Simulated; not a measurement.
# RuNb, r2SCAN: a self-consistent calculation at fixed positions

Program: an electronic-structure code (development build), plane waves with its own PAW datasets. The cell matches entry 1523398 of the Crystallography Open Database, at 1.040 times its volume per atom.

## Input

Lengths are in Å, energies in eV and positions fractional. Keys for the starting density, mixing and convergence are left out.

```yaml
crystal:
  lattice:
    - [3.22637121, 0.0, 0.0]
    - [0.0, 3.22637121, 0.0]
    - [0.0, 0.0, 3.22637121]
  atoms:
    - { symbol: Ru, position: [0.5, 0.5, 0.5] }
    - { symbol: Nb, position: [0.0, 0.0, 0.0] }
kpoints:
  mp_grid: { grid: [6, 6, 6], shift: [0.0, 0.0, 0.0] }
magnetization:
  spin_polarized: false
scf:
  occupations: { method: gaussian, width: 0.1055 }
  lower_state_search: "off"
hamiltonian:
  pseudopotentials: { kind: paw }
  xc: r2scan
basis:
  ecutwfc: 500
```

## Result

- Free energy: -10454.6566 eV per cell, -5227.3283 eV per atom (its zero depends on the PAW datasets)
- Energy extrapolated to zero smearing: -10454.6472 eV per cell
- Valence electrons: 29
- k-points at the start of the run: 20
- Spin: not polarised

Electrons near each atom are the smooth valence density's integral over a sphere (radii in Å: Ru 1.40, Nb 1.40). The spheres may overlap, only waves up to 11 Å⁻¹ are summed, and the values aren't ionic charges.

| Atom | Electrons |
|---|---|
| Ru 1 | 15.20 |
| Nb 2 | 11.28 |

Long-wave Fourier components of the smooth valence density, as its integral over the cell times exp(-iG·r), in electrons:

| h k l | d, Å | Re | Im |
|---|---|---|---|
| 0 0 1 | 3.226 | -3.02 | 0.00 |
| 0 1 0 | 3.226 | -3.02 | 0.00 |
| 1 0 0 | 3.226 | -3.02 | 0.00 |
| 0 1 1 | 2.281 | 11.6 | 0.00 |
| 0 1 -1 | 2.281 | 11.6 | 0.00 |
| 1 0 1 | 2.281 | 11.6 | 0.00 |
| 1 0 -1 | 2.281 | 11.6 | 0.00 |
| 1 1 0 | 2.281 | 11.6 | 0.00 |
| 1 -1 0 | 2.281 | 11.6 | 0.00 |
| 1 1 1 | 1.863 | -1.83 | 0.00 |
| 1 1 -1 | 1.863 | -1.83 | 0.00 |
| 1 -1 1 | 1.863 | -1.83 | 0.00 |
| 1 -1 -1 | 1.863 | -1.83 | 0.00 |
| 0 0 2 | 1.613 | 5.96 | 0.00 |

This state isn't known to be the ground state.
